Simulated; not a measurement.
# Bi2Se2AgCaTiO3, a composed functional: a self-consistent calculation at fixed positions

Program: an electronic-structure code (development build), plane waves with its own PAW datasets. The cell is a stack of two films. It was generated, and needn't be a real material.

## Input

Lengths are in Å, energies in eV and positions fractional. Keys for the starting density, mixing and convergence are left out.

```yaml
crystal:
  lattice:
    - [4.010813, -0.030384, -0.011396]
    - [-1.059702, 3.833118, -0.01247]
    - [-0.040561, -0.058869, 14.458176]
  atoms:
    - { symbol: Bi, position: [0.170009, 0.524911, 0.604741] }
    - { symbol: Bi, position: [0.160661, 0.500821, 0.178408] }
    - { symbol: Se, position: [0.833041, 0.857018, 0.486679] }
    - { symbol: Se, position: [0.528054, 0.184063, 0.29504] }
    - { symbol: Ag, position: [0.819635, 0.826608, 0.05763] }
    - { symbol: Ca, position: [0.254849, 0.909368, 0.891144] }
    - { symbol: Ti, position: [0.752122, 0.402522, 0.754057] }
    - { symbol: O, position: [0.732913, 0.417123, 0.893641] }
    - { symbol: O, position: [0.242725, 0.425056, 0.761235] }
    - { symbol: O, position: [0.752353, 0.913996, 0.754325] }
kpoints:
  mp_grid: { grid: [5, 5, 2], shift: [0.5, 0.0, 0.5] }
magnetization:
  spin_polarized: false
scf:
  occupations: { method: fermi_dirac }
  lower_state_search: "off"
hamiltonian:
  pseudopotentials: { kind: paw }
  xc: { exchange: r2scan, correlation: pbe }
basis:
  ecutwfc: 500
```

## Result

- Free energy: -49412.0347 eV per cell, -4941.2035 eV per atom (its zero depends on the PAW datasets)
- Energy extrapolated to zero smearing: -49411.9846 eV per cell
- Valence electrons: 121
- k-points at the start of the run: 25
- Spin: not polarised

Electrons near each atom are the smooth valence density's integral over a sphere (radii in Å: Bi 1.40, Se 1.40, Ag 1.40, Ca 1.40, Ti 1.40, O 0.95). The spheres may overlap, only waves up to 11 Å⁻¹ are summed, and the values aren't ionic charges.

| Atom | Electrons |
|---|---|
| Bi 1 | 12.72 |
| Bi 2 | 12.66 |
| Se 3 | 14.84 |
| Se 4 | 14.82 |
| Ag 5 | 18.01 |
| Ca 6 | 8.36 |
| Ti 7 | 11.53 |
| O 8 | 5.63 |
| O 9 | 5.76 |
| O 10 | 5.70 |

Long-wave Fourier components of the smooth valence density, as its integral over the cell times exp(-iG·r), in electrons:

| h k l | d, Å | Re | Im |
|---|---|---|---|
| 0 0 1 | 14.458 | 5.20 | 6.10 |
| 0 0 2 | 7.229 | -8.65 | -8.21 |
| 0 0 3 | 4.819 | -10.3 | -4.36 |
| 1 0 0 | 3.858 | 9.81 | 16.5 |
| 0 1 0 | 3.825 | -5.77 | 9.33 |
| 1 0 -1 | 3.734 | 2.98 | -4.16 |
| 1 0 1 | 3.720 | -0.96 | 10.2 |
| 0 1 -1 | 3.705 | 3.49 | 16.0 |
| 0 1 1 | 3.690 | -1.58 | -6.33 |
| 0 0 4 | 3.614 | 15.5 | -14.6 |
| 1 0 -2 | 3.414 | 24.1 | 30.0 |
| 1 0 2 | 3.393 | 10.9 | -5.22 |
| 0 1 -2 | 3.392 | 4.59 | 16.6 |
| 0 1 2 | 3.369 | 30.8 | 46.5 |

This state isn't known to be the ground state.
